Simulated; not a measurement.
# H6Ti3K2Ho2S4, PBE: a self-consistent calculation at fixed positions

Program: an electronic-structure code (development build), plane waves with its own PAW datasets. The cell is a stack of two films. It was generated, and needn't be a real material.

## Input

Lengths are in Å, energies in eV and positions fractional. Keys for the starting density, mixing and convergence are left out.

```yaml
crystal:
  lattice:
    - [3.582255, -0.011121, -0.027342]
    - [-1.737194, -3.102813, 0.033494]
    - [-0.191643, -0.161884, 24.993105]
  atoms:
    - { symbol: H, position: [0.774913, 0.950709, 0.068211] }
    - { symbol: H, position: [0.128052, 0.591612, 0.148902] }
    - { symbol: H, position: [0.472006, 0.223927, 0.225651] }
    - { symbol: H, position: [0.102178, 0.639957, 0.028696] }
    - { symbol: H, position: [0.454027, 0.275975, 0.108928] }
    - { symbol: H, position: [0.811647, 0.919713, 0.186569] }
    - { symbol: Ti, position: [0.746305, 0.970883, 0.010534] }
    - { symbol: Ti, position: [0.116109, 0.608809, 0.087629] }
    - { symbol: Ti, position: [0.484971, 0.253363, 0.167374] }
    - { symbol: K, position: [0.775529, 0.289187, 0.558573] }
    - { symbol: K, position: [0.120689, 0.963885, 0.924983] }
    - { symbol: Ho, position: [0.122612, 0.969526, 0.373983] }
    - { symbol: Ho, position: [0.452128, 0.636844, 0.74219] }
    - { symbol: S, position: [0.464968, 0.625127, 0.447657] }
    - { symbol: S, position: [0.781491, 0.282591, 0.815978] }
    - { symbol: S, position: [0.785222, 0.295226, 0.296362] }
    - { symbol: S, position: [0.121544, 0.965268, 0.667218] }
kpoints:
  mp_grid: { grid: [6, 6, 1], shift: [0.0, 0.0, 0.0] }
magnetization:
  spin_polarized: false
scf:
  occupations: { method: fermi_dirac }
  lower_state_search: "off"
hamiltonian:
  pseudopotentials: { kind: paw }
  xc: pbe
basis:
  ecutwfc: 420
```

## Result

- Free energy: -36915.5502 eV per cell, -2171.5030 eV per atom (its zero depends on the PAW datasets)
- Energy extrapolated to zero smearing: -36914.7901 eV per cell
- Valence electrons: 126
- k-points at the start of the run: 20
- Spin: not polarised

Electrons near each atom are the smooth valence density's integral over a sphere (radii in Å: H 0.66, Ti 1.40, K 1.40, Ho 1.40, S 1.32). The spheres may overlap, only waves up to 11 Å⁻¹ are summed, and the values aren't ionic charges.

| Atom | Electrons |
|---|---|
| H 1 | 0.83 |
| H 2 | 0.78 |
| H 3 | 0.75 |
| H 4 | 0.80 |
| H 5 | 0.80 |
| H 6 | 0.63 |
| Ti 7 | 11.19 |
| Ti 8 | 11.50 |
| Ti 9 | 11.36 |
| K 10 | 7.82 |
| K 11 | 7.97 |
| Ho 12 | 18.95 |
| Ho 13 | 18.96 |
| S 14 | 5.29 |
| S 15 | 5.28 |
| S 16 | 5.14 |
| S 17 | 5.28 |

Long-wave Fourier components of the smooth valence density, as its integral over the cell times exp(-iG·r), in electrons:

| h k l | d, Å | Re | Im |
|---|---|---|---|
| 0 0 1 | 24.989 | 7.77 | -5.07 |
| 0 0 2 | 12.495 | -5.51 | -0.31 |
| 0 0 3 | 8.330 | 13.4 | -35.0 |
| 0 0 4 | 6.247 | -2.99 | 0.50 |
| 0 0 5 | 4.998 | 7.92 | 30.3 |
| 0 0 6 | 4.165 | -9.69 | -17.2 |
| 0 0 7 | 3.570 | 0.36 | -5.79 |
| 1 0 0 | 3.131 | -0.26 | -7.47 |
| 0 0 8 | 3.124 | 8.79 | -3.66 |
| 1 0 -1 | 3.110 | 3.23 | 15.6 |
| 0 1 0 | 3.108 | 9.33 | 5.14 |
| 1 0 1 | 3.104 | -4.93 | -8.15 |
| 0 1 1 | 3.089 | -12.2 | -8.39 |
| 0 1 -1 | 3.079 | 10.6 | 14.3 |

This state isn't known to be the ground state.
